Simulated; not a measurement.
# S8Re2Bi2, PBEsol: a self-consistent calculation at fixed positions

Program: an electronic-structure code (development build), plane waves with its own PAW datasets. The cell is a known structure type with other elements put in, at an estimated volume. It was generated, and needn't be a real material.

## Input

Lengths are in Å, energies in eV and positions fractional. Keys for the starting density, mixing and convergence are left out.

```yaml
crystal:
  lattice:
    - [4.49999334, 0.0, 0.0]
    - [2.24999618, -8.7409355, 0.0]
    - [0.0, 0.0, -6.48683596]
  atoms:
    - { symbol: S, position: [0.188, 0.624, 0.515] }
    - { symbol: S, position: [0.812, 0.376, 0.015] }
    - { symbol: S, position: [0.812, 0.376, 0.485] }
    - { symbol: S, position: [0.188, 0.624, 0.985] }
    - { symbol: Re, position: [0.0839, 0.8322, 0.75] }
    - { symbol: Re, position: [0.9161, 0.1678, 0.25] }
    - { symbol: Bi, position: [0.312, 0.376, 0.75] }
    - { symbol: Bi, position: [0.688, 0.624, 0.25] }
    - { symbol: S, position: [0.591, 0.818, 0.75] }
    - { symbol: S, position: [0.409, 0.182, 0.25] }
    - { symbol: S, position: [0.0, 0.0, 0.0] }
    - { symbol: S, position: [0.0, 0.0, 0.5] }
kpoints:
  mp_grid: { grid: [4, 2, 3], shift: [0.0, 0.5, 0.5] }
magnetization:
  spin_polarized: false
scf:
  occupations: { method: fermi_dirac, width: 0.0542 }
  lower_state_search: "off"
hamiltonian:
  pseudopotentials: { kind: paw }
  xc: pbesol
basis:
  ecutwfc: 420
```

## Result

- Free energy: -53038.2488 eV per cell, -4419.8541 eV per atom (its zero depends on the PAW datasets)
- Energy extrapolated to zero smearing: -53038.2262 eV per cell
- Valence electrons: 108
- k-points at the start of the run: 8
- Spin: not polarised

Electrons near each atom are the smooth valence density's integral over a sphere (radii in Å: S 1.32, Re 1.40, Bi 1.40). The spheres may overlap, only waves up to 11 Å⁻¹ are summed, and the values aren't ionic charges.

| Atom | Electrons |
|---|---|
| S 1 | 5.42 |
| S 2 | 5.42 |
| S 3 | 5.42 |
| S 4 | 5.42 |
| Re 5 | 14.25 |
| Re 6 | 14.25 |
| Bi 7 | 12.71 |
| Bi 8 | 12.71 |
| S 9 | 5.58 |
| S 10 | 5.58 |
| S 11 | 5.67 |
| S 12 | 5.67 |

Long-wave Fourier components of the smooth valence density, as its integral over the cell times exp(-iG·r), in electrons:

| h k l | d, Å | Re | Im |
|---|---|---|---|
| 0 1 0 | 8.741 | -5.88 | 0.00 |
| 0 1 1 | 5.209 | -14.0 | 0.00 |
| 0 1 -1 | 5.209 | 14.0 | 0.00 |
| 0 2 0 | 4.370 | -7.98 | 0.00 |
| 1 0 0 | 4.358 | 18.3 | 0.00 |
| 1 1 0 | 4.358 | 18.3 | 0.00 |
| 0 2 1 | 3.625 | -39.2 | 0.00 |
| 0 2 -1 | 3.625 | 39.2 | 0.00 |
| 1 1 1 | 3.617 | -24.4 | 0.00 |
| 1 1 -1 | 3.617 | 24.4 | 0.00 |
| 1 0 1 | 3.617 | 24.4 | 0.00 |
| 1 0 -1 | 3.617 | -24.4 | 0.00 |
| 1 2 0 | 3.562 | 12.1 | 0.00 |
| 1 -1 0 | 3.562 | 12.0 | 0.00 |

This state isn't known to be the ground state.
